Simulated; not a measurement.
# SnBF6, r2SCAN: a self-consistent calculation at fixed positions

Program: an electronic-structure code (development build), plane waves with its own PAW datasets. The cell is a known structure type with other elements put in, then strained and with its atoms displaced. It was generated, and needn't be a real material.

## Input

Lengths are in Å, energies in eV and positions fractional. Keys for the starting density, mixing and convergence are left out.

```yaml
crystal:
  lattice:
    - [2.790041, 4.675316, 0.018068]
    - [-2.656949, 4.598476, -0.065261]
    - [0.028215, -3.114995, 4.495015]
  atoms:
    - { symbol: Sn, position: [0.975816, 0.009078, 0.018101] }
    - { symbol: B, position: [0.455556, 0.519535, 0.530353] }
    - { symbol: F, position: [0.404391, 0.80573, 0.252481] }
    - { symbol: F, position: [0.988502, 0.440959, 0.247201] }
    - { symbol: F, position: [0.794009, 0.99378, 0.225445] }
    - { symbol: F, position: [0.581372, 0.231432, 0.771738] }
    - { symbol: F, position: [0.985139, 0.567461, 0.736057] }
    - { symbol: F, position: [0.171014, 0.974213, 0.767792] }
kpoints:
  mp_grid: { grid: [4, 4, 4], shift: [0.5, 0.0, 0.0] }
magnetization:
  spin_polarized: false
scf:
  occupations: { method: gaussian, width: 0.0872 }
  lower_state_search: "off"
hamiltonian:
  pseudopotentials: { kind: paw }
  xc: r2scan
basis:
  ecutwfc: 500
```

## Result

- Free energy: -11047.4281 eV per cell, -1380.9285 eV per atom (its zero depends on the PAW datasets)
- Energy extrapolated to zero smearing: -11047.4083 eV per cell
- Valence electrons: 59
- k-points at the start of the run: 32
- Spin: not polarised

Electrons near each atom are the smooth valence density's integral over a sphere (radii in Å: Sn 1.40, B 1.15, F 0.96). The spheres may overlap, only waves up to 11 Å⁻¹ are summed, and the values aren't ionic charges.

| Atom | Electrons |
|---|---|
| Sn 1 | 12.70 |
| B 2 | 1.53 |
| F 3 | 6.64 |
| F 4 | 6.67 |
| F 5 | 6.74 |
| F 6 | 6.66 |
| F 7 | 6.66 |
| F 8 | 6.67 |

Long-wave Fourier components of the smooth valence density, as its integral over the cell times exp(-iG·r), in electrons:

| h k l | d, Å | Re | Im |
|---|---|---|---|
| 1 0 0 | 4.513 | 15.2 | 2.21 |
| 0 0 1 | 4.478 | 10.6 | -0.94 |
| 1 1 -1 | 4.397 | 15.4 | -0.28 |
| 0 1 0 | 4.339 | 12.3 | 0.89 |
| 0 1 -1 | 3.875 | 6.50 | 0.93 |
| 1 0 -1 | 3.841 | 5.17 | 2.73 |
| 1 1 0 | 3.795 | 8.31 | 1.27 |
| 1 0 1 | 2.772 | 11.8 | 1.81 |
| 1 1 -2 | 2.734 | 8.17 | 0.94 |
| 1 -1 0 | 2.722 | -5.46 | -0.37 |
| 2 1 -1 | 2.721 | -3.53 | 0.49 |
| 0 1 1 | 2.679 | 14.8 | -3.43 |
| 1 2 -1 | 2.655 | -7.70 | -0.86 |
| 1 -1 1 | 2.359 | 25.2 | 1.96 |

This state isn't known to be the ground state.
